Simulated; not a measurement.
# YSi2Ga2, r2SCAN: a self-consistent calculation at fixed positions

Program: an electronic-structure code (development build), plane waves with its own PAW datasets. The cell is a known structure type with other elements put in, then strained and with its atoms displaced. It was generated, and needn't be a real material.

## Input

Lengths are in Å, energies in eV and positions fractional. Keys for the starting density, mixing and convergence are left out.

```yaml
crystal:
  lattice:
    - [0.008289, 4.038011, -0.052721]
    - [3.955404, 0.008289, 0.117851]
    - [1.836835, 2.088022, -4.944445]
  atoms:
    - { symbol: "Y", position: [0.014467, 0.034359, 0.98905] }
    - { symbol: Si, position: [0.364111, 0.403467, 0.233034] }
    - { symbol: Si, position: [0.615641, 0.610199, 0.769915] }
    - { symbol: Ga, position: [0.752407, 0.246766, 0.502954] }
    - { symbol: Ga, position: [0.261201, 0.757388, 0.485408] }
kpoints:
  mp_grid: { grid: [5, 5, 4], shift: [0.0, 0.0, 0.5] }
magnetization:
  spin_polarized: false
scf:
  occupations: { method: methfessel_paxton, width: 0.0141 }
  lower_state_search: "off"
hamiltonian:
  pseudopotentials: { kind: paw }
  xc: r2scan
basis:
  ecutwfc: 500
```

## Result

- Free energy: -12718.1969 eV per cell, -2543.6394 eV per atom (its zero depends on the PAW datasets)
- Energy extrapolated to zero smearing: -12718.1969 eV per cell
- Valence electrons: 45
- k-points at the start of the run: 50
- Spin: not polarised

Electrons near each atom are the smooth valence density's integral over a sphere (radii in Å: Y 1.40, Si 1.40, Ga 1.40). The spheres may overlap, only waves up to 11 Å⁻¹ are summed, and the values aren't ionic charges.

| Atom | Electrons |
|---|---|
| Y 1 | 9.00 |
| Si 2 | 3.91 |
| Si 3 | 3.84 |
| Ga 4 | 12.54 |
| Ga 5 | 12.54 |

Long-wave Fourier components of the smooth valence density, as its integral over the cell times exp(-iG·r), in electrons:

| h k l | d, Å | Re | Im |
|---|---|---|---|
| 0 0 1 | 4.969 | -13.6 | -0.27 |
| 1 0 1 | 3.775 | 3.16 | -0.31 |
| 0 1 0 | 3.748 | 4.19 | -1.31 |
| 1 0 0 | 3.706 | 3.42 | -0.74 |
| 0 1 1 | 3.599 | 4.33 | -0.81 |
| 1 1 1 | 2.831 | -11.1 | -0.81 |
| 1 -1 0 | 2.816 | -11.0 | 1.34 |
| 0 1 -1 | 2.615 | 3.44 | -1.19 |
| 1 0 2 | 2.595 | 6.43 | 0.28 |
| 1 0 -1 | 2.529 | 6.21 | -0.71 |
| 1 -1 1 | 2.516 | 20.7 | 0.93 |
| 1 1 0 | 2.485 | 20.2 | -2.12 |
| 0 0 2 | 2.485 | 19.1 | 1.78 |
| 0 1 2 | 2.468 | 3.39 | -0.44 |

This state isn't known to be the ground state.
